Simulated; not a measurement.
# Lu4Si4O14, a composed functional: a self-consistent calculation at fixed positions

Program: an electronic-structure code (development build), plane waves with its own PAW datasets. The cell is a slab in vacuum. It was generated, and needn't be a real material.

## Input

Lengths are in Å, energies in eV and positions fractional. Keys for the starting density, mixing and convergence are left out.

```yaml
crystal:
  lattice:
    - [6.527583, 0.0, 0.0]
    - [1.722845, 5.304478, 0.0]
    - [0.0, 0.0, 23.98943289]
  atoms:
    - { symbol: Lu, position: [0.568782, 0.302049, 0.45162263] }
    - { symbol: Lu, position: [0.981913, 0.287456, 0.61338927] }
    - { symbol: Lu, position: [0.806214, 0.72288, 0.38378919] }
    - { symbol: Lu, position: [0.219281, 0.678359, 0.55037731] }
    - { symbol: Si, position: [0.101952, 0.210557, 0.46761517] }
    - { symbol: Si, position: [0.512608, 0.192573, 0.63385606] }
    - { symbol: Si, position: [0.30159, 0.768686, 0.36986425] }
    - { symbol: Si, position: [0.703214, 0.763817, 0.53188389] }
    - { symbol: O, position: [0.189343, 0.032535, 0.41593746] }
    - { symbol: O, position: [0.603794, 0.980985, 0.58290888] }
    - { symbol: O, position: [0.875058, 0.357308, 0.44699659] }
    - { symbol: O, position: [0.277144, 0.387297, 0.60552424] }
    - { symbol: O, position: [0.51096, 0.639948, 0.39257765] }
    - { symbol: O, position: [0.910493, 0.602302, 0.55771611] }
    - { symbol: O, position: [0.259088, 0.340267, 0.47613357] }
    - { symbol: O, position: [0.645629, 0.342511, 0.64567733] }
    - { symbol: O, position: [0.709099, 0.91549, 0.4695759] }
    - { symbol: O, position: [0.1224, 0.908911, 0.63742078] }
    - { symbol: O, position: [0.143956, 0.627187, 0.35432267] }
    - { symbol: O, position: [0.527972, 0.599662, 0.52391387] }
    - { symbol: O, position: [0.664562, 0.089367, 0.36091007] }
    - { symbol: O, position: [0.057084, 0.089955, 0.52596757] }
kpoints:
  mp_grid: { grid: [3, 4, 1], shift: [0.5, 0.0, 0.0] }
magnetization:
  spin_polarized: false
scf:
  occupations: { method: gaussian, width: 0.1394 }
  lower_state_search: "off"
hamiltonian:
  pseudopotentials: { kind: paw }
  xc: { exchange: rpbe, correlation: pbe }
efield:
  axis: 3
  dipole_correction: true
basis:
  ecutwfc: 420
```

## Result

- Free energy: -69522.2161 eV per cell, -3160.1007 eV per atom (its zero depends on the PAW datasets)
- Energy extrapolated to zero smearing: -69522.2151 eV per cell
- Valence electrons: 200
- k-points at the start of the run: 7
- Spin: not polarised

Electrons near each atom are the smooth valence density's integral over a sphere (radii in Å: Lu 1.40, Si 1.40, O 0.95). The spheres may overlap, only waves up to 11 Å⁻¹ are summed, and the values aren't ionic charges.

| Atom | Electrons |
|---|---|
| Lu 1 | 23.17 |
| Lu 2 | 23.08 |
| Lu 3 | 23.10 |
| Lu 4 | 23.20 |
| Si 5 | 9.02 |
| Si 6 | 6.59 |
| Si 7 | 6.87 |
| Si 8 | 6.92 |
| O 9 | 5.91 |
| O 10 | 5.89 |
| O 11 | 5.97 |
| O 12 | 5.86 |
| O 13 | 6.04 |
| O 14 | 6.02 |
| O 15 | 6.07 |
| O 16 | 5.97 |
| O 17 | 5.82 |
| O 18 | 5.55 |
| O 19 | 5.85 |
| O 20 | 5.89 |
| O 21 | 5.58 |
| O 22 | 5.86 |

Long-wave Fourier components of the smooth valence density, as its integral over the cell times exp(-iG·r), in electrons:

| h k l | d, Å | Re | Im |
|---|---|---|---|
| 0 0 1 | 23.989 | -167 | -0.12 |
| 0 0 2 | 11.995 | 86.7 | -0.24 |
| 0 0 3 | 7.997 | -2.62 | 1.07 |
| 1 0 0 | 6.208 | 10.8 | 9.27 |
| 1 0 1 | 6.010 | 12.6 | 9.72 |
| 1 0 -1 | 6.010 | -24.8 | -20.2 |
| 0 0 4 | 5.997 | -46.6 | -1.75 |
| 1 0 2 | 5.514 | -36.7 | -29.8 |
| 1 0 -2 | 5.514 | 26.0 | 21.0 |
| 0 1 0 | 5.304 | -23.0 | -3.81 |
| 0 1 1 | 5.179 | 41.4 | 1.91 |
| 0 1 -1 | 5.179 | -0.47 | 5.91 |
| 1 0 3 | 4.904 | 51.4 | 42.1 |
| 1 0 -3 | 4.904 | -16.9 | -14.5 |

This state isn't known to be the ground state.
